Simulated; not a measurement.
# Ni4H4Sn4Ce4, PBE: a self-consistent calculation at fixed positions

Program: an electronic-structure code (development build), plane waves with its own PAW datasets. The cell is a slab in vacuum. It was generated, and needn't be a real material.

## Input

Lengths are in Å, energies in eV and positions fractional. Keys for the starting density, mixing and convergence are left out.

```yaml
crystal:
  lattice:
    - [8.061849, 0.0, 0.0]
    - [-0.113373, -8.295761, 0.0]
    - [0.0, 0.0, 20.10889643]
  atoms:
    - { symbol: Ni, position: [0.307668, 0.910194, 0.47875252] }
    - { symbol: Ni, position: [0.85922, 0.120398, 0.46096739] }
    - { symbol: Ni, position: [0.520439, 0.408639, 0.55699743] }
    - { symbol: Ni, position: [0.952802, 0.603857, 0.56744245] }
    - { symbol: H, position: [0.72583, 0.066694, 0.51588402] }
    - { symbol: H, position: [0.48627, 0.913861, 0.43880191] }
    - { symbol: H, position: [0.129055, 0.569117, 0.5300349] }
    - { symbol: H, position: [0.099871, 0.422682, 0.42387105] }
    - { symbol: Sn, position: [0.405056, 0.591267, 0.46069069] }
    - { symbol: Sn, position: [0.79287, 0.431834, 0.48512709] }
    - { symbol: Sn, position: [0.438627, 0.078659, 0.57730152] }
    - { symbol: Sn, position: [0.042943, 0.934703, 0.55396412] }
    - { symbol: Ce, position: [0.163988, 0.311739, 0.51738537] }
    - { symbol: Ce, position: [0.02597, 0.701743, 0.42269848] }
    - { symbol: Ce, position: [0.663064, 0.801697, 0.50674568] }
    - { symbol: Ce, position: [0.52139, 0.192919, 0.42284693] }
kpoints:
  mp_grid: { grid: [3, 2, 1], shift: [0.0, 0.5, 0.0] }
magnetization:
  spin_polarized: false
scf:
  occupations: { method: cold, width: 0.0501 }
  lower_state_search: "off"
hamiltonian:
  pseudopotentials: { kind: paw }
  xc: pbe
efield:
  axis: 3
  dipole_correction: true
basis:
  ecutwfc: 420
```

## Result

- Free energy: -73817.0431 eV per cell, -4613.5652 eV per atom (its zero depends on the PAW datasets)
- Energy extrapolated to zero smearing: -73817.0386 eV per cell
- Valence electrons: 180
- k-points at the start of the run: 3
- Spin: not polarised

Electrons near each atom are the smooth valence density's integral over a sphere (radii in Å: Ni 1.38, H 0.66, Sn 1.40, Ce 1.40). The spheres may overlap, only waves up to 11 Å⁻¹ are summed, and the values aren't ionic charges.

| Atom | Electrons |
|---|---|
| Ni 1 | 17.61 |
| Ni 2 | 17.48 |
| Ni 3 | 17.32 |
| Ni 4 | 17.48 |
| H 5 | 0.66 |
| H 6 | 0.69 |
| H 7 | 0.68 |
| H 8 | 0.63 |
| Sn 9 | 12.34 |
| Sn 10 | 12.38 |
| Sn 11 | 12.22 |
| Sn 12 | 12.22 |
| Ce 13 | 9.37 |
| Ce 14 | 9.33 |
| Ce 15 | 9.41 |
| Ce 16 | 9.31 |

Long-wave Fourier components of the smooth valence density, as the integral over the cell of the density times exp(-iG·r), in electrons:

| h k l | d, Å | Re | Im |
|---|---|---|---|
| 0 0 1 | 20.109 | -168 | 3.70 |
| 0 0 2 | 10.054 | 137 | -6.63 |
| 0 1 0 | 8.296 | -0.48 | -0.37 |
| 1 0 0 | 8.061 | -2.28 | 0.70 |
| 0 1 1 | 7.669 | 0.76 | -3.07 |
| 0 1 -1 | 7.669 | 0.20 | 3.43 |
| 1 0 1 | 7.482 | 3.14 | -0.72 |
| 1 0 -1 | 7.482 | 0.73 | -1.12 |
| 0 0 3 | 6.703 | -93.6 | 7.87 |
| 0 1 2 | 6.399 | -0.60 | 7.12 |
| 0 1 -2 | 6.399 | 0.09 | -6.51 |
| 1 0 2 | 6.289 | -3.18 | 0.73 |
| 1 0 -2 | 6.289 | 0.91 | 2.14 |
| 1 -1 0 | 5.821 | -12.5 | -31.5 |

This state isn't known to be the ground state. Spin polarisation was switched off, and a magnetic state may lie much lower.
